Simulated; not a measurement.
# SmPd2B2, LDA +U with spin-orbit coupling: a self-consistent calculation at fixed positions

Program: an electronic-structure code (development build), plane waves with its own PAW datasets. The cell is a known structure type with other elements put in, then strained and with its atoms displaced. It was generated, and needn't be a real material.

## Input

Lengths are in Å, energies in eV and positions fractional. Keys for the starting density, mixing and convergence are left out.

```yaml
crystal:
  lattice:
    - [-0.016902, 3.773044, 0.078032]
    - [3.961887, -0.016902, -0.017811]
    - [1.993831, 1.784587, -4.622748]
  atoms:
    - { symbol: Sm, position: [0.99346, 0.001566, 0.008974] }
    - { symbol: Pd, position: [0.752977, 0.249431, 0.498124] }
    - { symbol: Pd, position: [0.251222, 0.745161, 0.497595] }
    - { symbol: B, position: [0.375839, 0.372288, 0.259745] }
    - { symbol: B, position: [0.642078, 0.629924, 0.737327] }
kpoints:
  mp_grid: { grid: [5, 5, 4], shift: [0.5, 0.5, 0.5] }
magnetization:
  noncollinear: true
  spin_orbit: true
scf:
  occupations: { method: gaussian, width: 0.0172 }
hamiltonian:
  pseudopotentials: { kind: paw_fr }
  xc: lda
  hubbard:
    projectors: all-electron-ortho-atomic
    sites: [{ species: Sm, l: f, u_eff: 4.87 }]
basis:
  ecutwfc: 420
```

## Result

- Free energy: -22045.8675 eV per cell, -4409.1735 eV per atom (its zero depends on the PAW datasets)
- Energy extrapolated to zero smearing: -22045.8671 eV per cell
- Valence electrons: 58
- k-points at the start of the run: 50
- Spin: spinor wavefunctions, with every site's spin moment under 0.01 μB

Electrons near each atom are the smooth valence density's integral over a sphere (radii in Å: Sm 1.40, Pd 1.40, B 1.15). The spheres may overlap, only waves up to 11 Å⁻¹ are summed, and the values aren't ionic charges.

| Atom | Electrons |
|---|---|
| Sm 1 | 13.88 |
| Pd 2 | 17.72 |
| Pd 3 | 17.72 |
| B 4 | 2.72 |
| B 5 | 2.69 |

Eigenvalues of the Hubbard occupation matrices (spin and orbital together):

- Sm 1 4f: 0.00 0.00 0.01 0.01 0.01 0.01 0.01 0.01 0.92 0.92 0.95 0.95 0.96 0.96

Long-wave Fourier components of the smooth valence density, as its integral over the cell times exp(-iG·r), in electrons:

| h k l | d, Å | Re | Im |
|---|---|---|---|
| 0 0 1 | 4.650 | -17.9 | -1.08 |
| 0 1 1 | 3.656 | 8.38 | -0.68 |
| 0 1 0 | 3.633 | 7.55 | -0.10 |
| 1 0 0 | 3.545 | 8.02 | 0.55 |
| 1 0 1 | 3.446 | 7.47 | -0.04 |
| 1 -1 0 | 2.743 | -11.3 | 0.94 |
| 1 1 1 | 2.720 | -11.2 | -0.70 |
| 0 1 2 | 2.452 | 7.99 | -0.85 |
| 1 0 -1 | 2.444 | 8.22 | 0.59 |
| 0 1 -1 | 2.431 | 8.44 | 0.30 |
| 1 -1 -1 | 2.400 | 25.3 | -0.08 |
| 1 1 0 | 2.372 | 25.0 | 0.29 |
| 1 0 2 | 2.348 | 7.92 | -0.52 |
| 1 -1 1 | 2.326 | 24.5 | -0.33 |

A later search on this cell and these settings reached a state 729 meV per atom lower, so the state above isn't the ground state. An open f shell has many self-consistent states, and a run often ends in a higher one.
